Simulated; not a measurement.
# C2HgN2S2Cd, r2SCAN: a self-consistent calculation at fixed positions

Program: an electronic-structure code (development build), plane waves with its own PAW datasets. The cell is a crystal's, with a point defect. It was generated, and needn't be a real material.

## Input

Lengths are in Å, energies in eV and positions fractional. Keys for the starting density, mixing and convergence are left out.

```yaml
crystal:
  lattice:
    - [0.032107, 4.286873, 0.094862]
    - [5.645838, -2.100233, 0.010325]
    - [0.548394, -0.145679, -6.758672]
  atoms:
    - { symbol: C, position: [0.262924, 0.51938, 0.768542] }
    - { symbol: C, position: [0.738109, 0.483639, 0.219862] }
    - { symbol: Hg, position: [0.018887, 0.997886, 0.006569] }
    - { symbol: "N", position: [0.357247, 0.715192, 0.841525] }
    - { symbol: "N", position: [0.642304, 0.301817, 0.167262] }
    - { symbol: S, position: [0.130312, 0.255389, 0.680694] }
    - { symbol: S, position: [0.881352, 0.745198, 0.326491] }
    - { symbol: Cd, position: [0.744302, 0.544459, 0.872758] }
kpoints:
  mp_grid: { grid: [5, 3, 3], shift: [0.0, 0.5, 0.5] }
magnetization:
  spin_polarized: false
scf:
  occupations: { method: gaussian, width: 0.0138 }
  lower_state_search: "off"
hamiltonian:
  pseudopotentials: { kind: paw }
  xc: r2scan
basis:
  ecutwfc: 500
```

## Result

- Free energy: -25174.8337 eV per cell, -3146.8542 eV per atom (its zero depends on the PAW datasets)
- Energy extrapolated to zero smearing: -25174.8337 eV per cell
- Valence electrons: 70
- k-points at the start of the run: 23
- Spin: not polarised

Electrons near each atom are the smooth valence density's integral over a sphere (radii in Å: C 1.06, Hg 1.40, N 1.02, S 1.32, Cd 1.40). The spheres may overlap, only waves up to 11 Å⁻¹ are summed, and the values aren't ionic charges.

| Atom | Electrons |
|---|---|
| C 1 | 4.77 |
| C 2 | 5.06 |
| Hg 3 | 18.65 |
| N 4 | 5.18 |
| N 5 | 5.46 |
| S 6 | 5.64 |
| S 7 | 5.58 |
| Cd 8 | 18.90 |

Long-wave Fourier components of the smooth valence density, as its integral over the cell times exp(-iG·r), in electrons:

| h k l | d, Å | Re | Im |
|---|---|---|---|
| 0 0 1 | 6.759 | 32.0 | 12.2 |
| 0 1 0 | 5.647 | -8.82 | 5.40 |
| 0 1 1 | 4.494 | -0.19 | -8.11 |
| 0 1 -1 | 4.189 | 6.55 | 14.6 |
| 1 0 0 | 4.030 | 14.2 | 13.7 |
| 1 -1 0 | 3.981 | 19.8 | -17.2 |
| 1 -1 -1 | 3.534 | 17.6 | -14.4 |
| 1 0 -1 | 3.486 | 5.59 | 9.57 |
| 1 0 1 | 3.437 | 12.4 | 7.61 |
| 0 0 2 | 3.380 | 1.41 | 13.4 |
| 1 -1 1 | 3.335 | 8.42 | -8.68 |
| 0 1 2 | 2.995 | 4.19 | -12.8 |
| 1 1 0 | 2.854 | 12.0 | -13.9 |
| 0 2 0 | 2.824 | 16.6 | -5.90 |

This state isn't known to be the ground state.
